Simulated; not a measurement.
# PbAuK, PBE: a self-consistent calculation at fixed positions

Program: an electronic-structure code (development build), plane waves with its own PAW datasets. The cell is a known structure type with other elements put in, then strained and with its atoms displaced. It was generated, and needn't be a real material.

## Input

Lengths are in Å, energies in eV and positions fractional. Keys for the starting density, mixing and convergence are left out.

```yaml
crystal:
  lattice:
    - [0.003799, 3.541009, 3.53694]
    - [3.547073, -0.003344, 3.544082]
    - [3.533492, 3.534571, 0.010237]
  atoms:
    - { symbol: Pb, position: [0.934665, 0.012895, 0.007264] }
    - { symbol: Au, position: [0.184115, 0.265621, 0.266848] }
    - { symbol: K, position: [0.500275, 0.576651, 0.479196] }
kpoints:
  mp_grid: { grid: [5, 5, 5], shift: [0.0, 0.5, 0.0] }
magnetization:
  spin_polarized: false
scf:
  occupations: { method: cold, width: 0.0235 }
  lower_state_search: "off"
hamiltonian:
  pseudopotentials: { kind: paw }
  xc: pbe
basis:
  ecutwfc: 420
```

## Result

- Free energy: -26593.1287 eV per cell, -8864.3762 eV per atom (its zero depends on the PAW datasets)
- Energy extrapolated to zero smearing: -26593.1286 eV per cell
- Valence electrons: 42
- k-points at the start of the run: 63
- Spin: not polarised

Electrons near each atom are the smooth valence density's integral over a sphere (radii in Å: Pb 1.40, Au 1.40, K 1.40). The spheres may overlap, only waves up to 11 Å⁻¹ are summed, and the values aren't ionic charges.

| Atom | Electrons |
|---|---|
| Pb 1 | 11.99 |
| Au 2 | 17.83 |
| K 3 | 7.99 |

Long-wave Fourier components of the smooth valence density, as its integral over the cell times exp(-iG·r), in electrons:

| h k l | d, Å | Re | Im |
|---|---|---|---|
| 0 1 0 | 4.094 | 2.63 | -12.3 |
| 1 1 1 | 4.089 | 0.30 | 19.1 |
| 1 0 0 | 4.083 | 8.41 | -9.44 |
| 0 0 1 | 4.073 | 1.83 | -15.7 |
| 1 0 1 | 3.539 | 1.10 | -0.20 |
| 0 1 1 | 3.538 | 0.95 | -0.36 |
| 1 1 0 | 3.535 | 0.62 | -3.96 |
| 1 2 1 | 2.507 | 18.4 | -0.79 |
| 1 -1 0 | 2.506 | 17.5 | 9.53 |
| 2 1 1 | 2.502 | 16.4 | 8.08 |
| 0 1 -1 | 2.500 | 19.1 | -2.51 |
| 1 1 2 | 2.499 | 19.5 | 1.50 |
| 1 0 -1 | 2.495 | 17.9 | 6.90 |
| 0 2 1 | 2.138 | 4.75 | 8.94 |

This state isn't known to be the ground state.
